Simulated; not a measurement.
# LuB2Os3, r2SCAN: a self-consistent calculation at fixed positions

Program: an electronic-structure code (development build), plane waves with its own PAW datasets. The cell is a known structure type with other elements put in, at an estimated volume. It was generated, and needn't be a real material.

## Input

Lengths are in Å, energies in eV and positions fractional. Keys for the starting density, mixing and convergence are left out.

```yaml
crystal:
  lattice:
    - [5.57315496, 0.0, 0.0]
    - [-2.78657748, 4.826496, 0.0]
    - [0.0, 0.0, 3.00302558]
  atoms:
    - { symbol: Lu, position: [0.0, 0.0, 0.0] }
    - { symbol: B, position: [0.3333, 0.6667, 0.0] }
    - { symbol: B, position: [0.6666, 0.3333, 0.0] }
    - { symbol: Os, position: [0.5, 0.0, 0.5] }
    - { symbol: Os, position: [0.5, 0.5, 0.5] }
    - { symbol: Os, position: [0.0, 0.5, 0.5] }
kpoints:
  mp_grid: { grid: [4, 4, 6], shift: [0.0, 0.0, 0.5] }
magnetization:
  spin_polarized: false
scf:
  occupations: { method: cold, width: 0.0622 }
  lower_state_search: "off"
hamiltonian:
  pseudopotentials: { kind: paw }
  xc: r2scan
basis:
  ecutwfc: 500
```

## Result

- Free energy: -49251.7839 eV per cell, -8208.6307 eV per atom (its zero depends on the PAW datasets)
- Energy extrapolated to zero smearing: -49251.7822 eV per cell
- Valence electrons: 79
- k-points at the start of the run: 21
- Spin: not polarised

Electrons near each atom are the smooth valence density's integral over a sphere (radii in Å: Lu 1.40, B 1.15, Os 1.40). The spheres may overlap, only waves up to 11 Å⁻¹ are summed, and the values aren't ionic charges.

| Atom | Electrons |
|---|---|
| Lu 1 | 22.90 |
| B 2 | 3.30 |
| B 3 | 3.30 |
| Os 4 | 15.18 |
| Os 5 | 15.18 |
| Os 6 | 15.18 |

Long-wave Fourier components of the smooth valence density, as its integral over the cell times exp(-iG·r), in electrons:

| h k l | d, Å | Re | Im |
|---|---|---|---|
| 0 1 0 | 4.827 | 6.22 | 0.00 |
| 1 0 0 | 4.827 | 6.21 | 0.00 |
| 1 -1 0 | 4.827 | 6.21 | 0.00 |
| 0 0 1 | 3.003 | -7.31 | 0.00 |
| 1 1 0 | 2.787 | 10.2 | 0.00 |
| 1 -2 0 | 2.787 | 10.2 | 0.00 |
| 2 -1 0 | 2.787 | 10.2 | 0.00 |
| 0 1 1 | 2.550 | 21.9 | 0.00 |
| 0 1 -1 | 2.550 | 21.9 | 0.00 |
| 1 0 1 | 2.550 | 21.9 | 0.00 |
| 1 0 -1 | 2.550 | 21.9 | 0.00 |
| 1 -1 1 | 2.550 | 21.9 | 0.00 |
| 1 -1 -1 | 2.550 | 21.9 | 0.00 |
| 0 2 0 | 2.413 | 34.7 | 0.00 |

This state isn't known to be the ground state.
